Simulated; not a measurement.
# Al2B4Fe4, PBE: a self-consistent calculation at fixed positions

Program: an electronic-structure code (development build), plane waves with its own PAW datasets. The cell is a slab in vacuum. It was generated, and needn't be a real material.

## Input

Lengths are in Å, energies in eV and positions fractional. Keys for the starting density, mixing and convergence are left out.

```yaml
crystal:
  lattice:
    - [2.833993, 0.0, 0.0]
    - [0.031785, 2.937771, 0.0]
    - [0.0, 0.0, 22.383444]
  atoms:
    - { symbol: Al, position: [0.049331, 0.397431, 0.216379] }
    - { symbol: Al, position: [0.966913, 0.929849, 0.450242] }
    - { symbol: B, position: [0.956241, 0.444633, 0.097097] }
    - { symbol: B, position: [0.941498, 0.898062, 0.350481] }
    - { symbol: B, position: [0.965599, 0.94137, 0.070992] }
    - { symbol: B, position: [0.947857, 0.422315, 0.31993] }
    - { symbol: Fe, position: [0.508769, 0.380405, 0.037656] }
    - { symbol: Fe, position: [0.491751, 0.87354, 0.282311] }
    - { symbol: Fe, position: [0.444558, 0.939904, 0.139782] }
    - { symbol: Fe, position: [0.506581, 0.397847, 0.381477] }
kpoints:
  mp_grid: { grid: [6, 6, 1], shift: [0.0, 0.0, 0.0] }
magnetization:
  spin_polarized: false
scf:
  occupations: { method: fermi_dirac }
  lower_state_search: "off"
hamiltonian:
  pseudopotentials: { kind: paw }
  xc: pbe
basis:
  ecutwfc: 420
```

## Result

- Free energy: -19619.8637 eV per cell, -1961.9864 eV per atom (its zero depends on the PAW datasets)
- Energy extrapolated to zero smearing: -19619.6860 eV per cell
- Valence electrons: 82
- k-points at the start of the run: 20
- Spin: not polarised

Electrons near each atom are the smooth valence density's integral over a sphere (radii in Å: Al 1.40, B 1.15, Fe 1.40). The spheres may overlap, only waves up to 11 Å⁻¹ are summed, and the values aren't ionic charges.

| Atom | Electrons |
|---|---|
| Al 1 | 2.54 |
| Al 2 | 2.21 |
| B 3 | 3.83 |
| B 4 | 3.81 |
| B 5 | 3.75 |
| B 6 | 3.86 |
| Fe 7 | 16.32 |
| Fe 8 | 16.58 |
| Fe 9 | 16.28 |
| Fe 10 | 16.80 |

Long-wave Fourier components of the smooth valence density, as its integral over the cell times exp(-iG·r), in electrons:

| h k l | d, Å | Re | Im |
|---|---|---|---|
| 0 0 1 | 22.383 | 10.6 | -54.0 |
| 0 0 2 | 11.192 | -2.27 | -0.24 |
| 0 0 3 | 7.461 | 18.4 | -21.9 |
| 0 0 4 | 5.596 | -12.3 | -19.0 |
| 0 0 5 | 4.477 | -3.17 | -0.07 |
| 0 0 6 | 3.731 | 0.18 | -2.41 |
| 0 0 7 | 3.198 | 12.9 | 0.88 |
| 0 1 0 | 2.938 | 1.05 | -2.13 |
| 0 1 1 | 2.913 | 7.94 | -8.91 |
| 0 1 -1 | 2.913 | -1.11 | 5.31 |
| 0 1 2 | 2.841 | -12.1 | -26.3 |
| 0 1 -2 | 2.841 | -19.1 | -3.12 |
| 1 0 0 | 2.834 | -38.1 | -1.73 |
| 1 0 1 | 2.811 | -8.13 | 23.1 |

This state isn't known to be the ground state.
